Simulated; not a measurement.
# As8S12GaGeCd, r2SCAN: a self-consistent calculation at fixed positions

Program: an electronic-structure code (development build), plane waves with its own PAW datasets. The cell is a stack of two films. It was generated, and needn't be a real material.

## Input

Lengths are in Å, energies in eV and positions fractional. Keys for the starting density, mixing and convergence are left out.

```yaml
crystal:
  lattice:
    - [12.769686, -0.069767, 0.0871]
    - [0.022858, -4.207488, 0.003719]
    - [0.075875, -0.009889, 11.192209]
  atoms:
    - { symbol: As, position: [0.338093, 0.079119, 0.39923] }
    - { symbol: As, position: [0.163029, 0.096978, 0.132474] }
    - { symbol: As, position: [0.866629, 0.849622, 0.352261] }
    - { symbol: As, position: [0.626214, 0.842054, 0.175931] }
    - { symbol: S, position: [0.458878, 0.820178, 0.448548] }
    - { symbol: S, position: [0.047429, 0.814427, 0.087849] }
    - { symbol: S, position: [0.928123, 0.571752, 0.494267] }
    - { symbol: S, position: [0.571711, 0.558044, 0.049134] }
    - { symbol: As, position: [0.8389, 0.347775, 0.115062] }
    - { symbol: As, position: [0.661886, 0.336215, 0.418441] }
    - { symbol: As, position: [0.156061, 0.598188, 0.413918] }
    - { symbol: As, position: [0.348596, 0.599568, 0.122256] }
    - { symbol: S, position: [0.413475, 0.614366, 0.597486] }
    - { symbol: S, position: [0.693438, 0.113472, 0.582068] }
    - { symbol: S, position: [0.026503, 0.369461, 0.409535] }
    - { symbol: S, position: [0.469776, 0.376167, 0.132417] }
    - { symbol: S, position: [0.464834, 0.588897, 0.907694] }
    - { symbol: S, position: [0.216918, 0.095477, 0.816141] }
    - { symbol: Ga, position: [0.403184, 0.107146, 0.81603] }
    - { symbol: Ge, position: [0.919098, 0.118649, 0.810272] }
    - { symbol: Cd, position: [0.654616, 0.599446, 0.903847] }
    - { symbol: S, position: [0.037171, 0.5982, 0.727337] }
    - { symbol: S, position: [0.733225, 0.109111, 0.81376] }
kpoints:
  mp_grid: { grid: [2, 4, 2], shift: [0.5, 0.5, 0.0] }
magnetization:
  spin_polarized: false
scf:
  occupations: { method: fermi_dirac }
  lower_state_search: "off"
hamiltonian:
  pseudopotentials: { kind: paw }
  xc: r2scan
basis:
  ecutwfc: 500
```

## Result

- Free energy: -66123.4346 eV per cell, -2874.9319 eV per atom (its zero depends on the PAW datasets)
- Energy extrapolated to zero smearing: -66123.1876 eV per cell
- Valence electrons: 239
- k-points at the start of the run: 8
- Spin: not polarised

Electrons near each atom are the smooth valence density's integral over a sphere (radii in Å: As 1.40, S 1.32, Ga 1.40, Ge 1.40, Cd 1.40). The spheres may overlap, only waves up to 11 Å⁻¹ are summed, and the values aren't ionic charges.

| Atom | Electrons |
|---|---|
| As 1 | 14.16 |
| As 2 | 14.05 |
| As 3 | 13.88 |
| As 4 | 14.17 |
| S 5 | 5.83 |
| S 6 | 5.38 |
| S 7 | 5.98 |
| S 8 | 7.17 |
| As 9 | 13.47 |
| As 10 | 13.86 |
| As 11 | 14.28 |
| As 12 | 14.61 |
| S 13 | 5.40 |
| S 14 | 5.28 |
| S 15 | 6.25 |
| S 16 | 6.66 |
| S 17 | 5.60 |
| S 18 | 5.00 |
| Ga 19 | 11.77 |
| Ge 20 | 12.47 |
| Cd 21 | 19.33 |
| S 22 | 4.95 |
| S 23 | 5.35 |

Long-wave Fourier components of the smooth valence density, as the integral over the cell of the density times exp(-iG·r), in electrons:

| h k l | d, Å | Re | Im |
|---|---|---|---|
| 1 0 0 | 12.768 | -16.6 | 12.2 |
| 0 0 1 | 11.191 | 15.1 | -31.6 |
| 1 0 1 | 8.473 | -23.6 | 6.00 |
| 1 0 -1 | 8.360 | -7.89 | 12.7 |
| 2 0 0 | 6.384 | -9.62 | 3.01 |
| 0 0 2 | 5.596 | 6.40 | 28.3 |
| 2 0 1 | 5.578 | -5.53 | 8.27 |
| 2 0 -1 | 5.513 | 8.10 | -21.9 |
| 1 0 2 | 5.151 | -22.7 | -0.09 |
| 1 0 -2 | 5.100 | 0.90 | 0.32 |
| 3 0 0 | 4.256 | 19.9 | 1.24 |
| 2 0 2 | 4.237 | -5.62 | -19.2 |
| 0 1 0 | 4.207 | -4.85 | 0.67 |
| 2 0 -2 | 4.180 | -0.94 | -11.9 |

This state isn't known to be the ground state.
